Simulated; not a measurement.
# Sr2Pd4, a composed functional: a self-consistent calculation at fixed positions

Program: an electronic-structure code (development build), plane waves with its own PAW datasets. The cell matches entry 2310982 of the Crystallography Open Database, at 1.030 times its volume per atom.

## Input

Lengths are in Å, energies in eV and positions fractional. Keys for the starting density, mixing and convergence are left out.

```yaml
crystal:
  lattice:
    - [0.0, 3.95115527, 3.95115527]
    - [3.95115527, 0.0, 3.95115527]
    - [3.95115527, 3.95115527, 0.0]
  atoms:
    - { symbol: Sr, position: [0.0, 0.0, 0.0] }
    - { symbol: Sr, position: [0.25, 0.25, 0.25] }
    - { symbol: Pd, position: [0.625, 0.625, 0.625] }
    - { symbol: Pd, position: [0.125, 0.625, 0.625] }
    - { symbol: Pd, position: [0.625, 0.625, 0.125] }
    - { symbol: Pd, position: [0.625, 0.125, 0.625] }
kpoints:
  mp_grid: { grid: [4, 4, 4], shift: [0.0, 0.0, 0.0] }
magnetization:
  spin_polarized: false
scf:
  occupations: { method: fermi_dirac }
hamiltonian:
  pseudopotentials: { kind: paw }
  xc: { exchange: pbe, correlation: lyp }
basis:
  ecutwfc: 420
```

## Result

- Free energy: -34970.7038 eV per cell, -5828.4506 eV per atom (its zero depends on the PAW datasets)
- Energy extrapolated to zero smearing: -34970.6576 eV per cell
- Valence electrons: 92
- k-points at the start of the run: 8
- Spin: not polarised

Electrons near each atom are the smooth valence density's integral over a sphere (radii in Å: Sr 1.40, Pd 1.40). The spheres may overlap, only waves up to 11 Å⁻¹ are summed, and the values aren't ionic charges.

| Atom | Electrons |
|---|---|
| Sr 1 | 8.11 |
| Sr 2 | 8.11 |
| Pd 3 | 17.31 |
| Pd 4 | 17.31 |
| Pd 5 | 17.31 |
| Pd 6 | 17.31 |

Long-wave Fourier components of the smooth valence density, as its integral over the cell times exp(-iG·r), in electrons:

| h k l | d, Å | Re | Im |
|---|---|---|---|
| 0 0 1 | 4.562 | -14.2 | 14.2 |
| 0 1 0 | 4.562 | -14.2 | 14.2 |
| 1 0 0 | 4.562 | -14.2 | 14.2 |
| 1 1 1 | 4.562 | -14.2 | -14.2 |
| 0 1 -1 | 2.794 | 8.36 | 0.00 |
| 1 0 -1 | 2.794 | 8.36 | 0.00 |
| 1 1 2 | 2.794 | 8.36 | 0.00 |
| 1 2 1 | 2.794 | 8.36 | 0.00 |
| 1 -1 0 | 2.794 | 8.36 | 0.00 |
| 2 1 1 | 2.794 | 8.36 | 0.00 |
| 0 1 2 | 2.383 | 16.6 | 16.6 |
| 0 2 1 | 2.383 | 16.6 | 16.6 |
| 1 0 2 | 2.383 | 16.6 | 16.6 |
| 1 1 -1 | 2.383 | 16.6 | -16.6 |

This state isn't known to be the ground state.
